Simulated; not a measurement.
# Sb2I4, a composed functional: a self-consistent calculation at fixed positions

Program: an electronic-structure code (development build), plane waves with its own PAW datasets. The cell is a known structure type with other elements put in, at an estimated volume. It was generated, and needn't be a real material.

## Input

Lengths are in Å, energies in eV and positions fractional. Keys for the starting density, mixing and convergence are left out.

```yaml
crystal:
  lattice:
    - [4.607276, 0.0, 0.0]
    - [1.040133, 7.200229, 0.0]
    - [2.11031, 0.927342, 7.228228]
  atoms:
    - { symbol: Sb, position: [0.607, 0.1395, 0.9628] }
    - { symbol: Sb, position: [0.393, 0.8605, 0.0372] }
    - { symbol: I, position: [0.44239, 0.22834, 0.66245] }
    - { symbol: I, position: [0.55761, 0.77166, 0.33755] }
    - { symbol: I, position: [0.18239, 0.3085, 0.19424] }
    - { symbol: I, position: [0.81761, 0.6915, 0.80576] }
kpoints:
  mp_grid: { grid: [4, 3, 3], shift: [0.5, 0.0, 0.0] }
magnetization:
  spin_polarized: false
scf:
  occupations: { method: fermi_dirac }
  lower_state_search: "off"
hamiltonian:
  pseudopotentials: { kind: paw }
  xc: { exchange: r2scan, correlation: pbe }
basis:
  ecutwfc: 500
```

## Result

- Free energy: -43106.4965 eV per cell, -7184.4161 eV per atom (its zero depends on the PAW datasets)
- Energy extrapolated to zero smearing: -43106.4965 eV per cell
- Valence electrons: 98
- k-points at the start of the run: 18
- Spin: not polarised

Electrons near each atom are the smooth valence density's integral over a sphere (radii in Å: Sb 1.40, I 1.40). The spheres may overlap, only waves up to 11 Å⁻¹ are summed, and the values aren't ionic charges.

| Atom | Electrons |
|---|---|
| Sb 1 | 13.52 |
| Sb 2 | 13.52 |
| I 3 | 15.17 |
| I 4 | 15.17 |
| I 5 | 15.17 |
| I 6 | 15.17 |

Long-wave Fourier components of the smooth valence density, as its integral over the cell times exp(-iG·r), in electrons:

| h k l | d, Å | Re | Im |
|---|---|---|---|
| 0 0 1 | 7.228 | 20.5 | 0.00 |
| 0 1 0 | 7.142 | 10.2 | 0.00 |
| 0 1 1 | 5.438 | 13.3 | 0.00 |
| 0 1 -1 | 4.785 | 5.91 | 0.00 |
| 1 0 0 | 4.402 | -31.2 | 0.00 |
| 1 0 1 | 4.290 | -18.1 | 0.00 |
| 1 1 1 | 4.003 | -27.5 | 0.00 |
| 1 1 0 | 3.934 | -36.5 | 0.00 |
| 0 0 2 | 3.614 | -10.2 | 0.00 |
| 1 -1 0 | 3.585 | 1.75 | 0.00 |
| 0 2 0 | 3.571 | -43.0 | 0.00 |
| 1 -1 1 | 3.421 | 18.6 | 0.00 |
| 0 1 2 | 3.404 | -10.5 | 0.00 |
| 1 0 -1 | 3.387 | 14.6 | 0.00 |

This state isn't known to be the ground state.
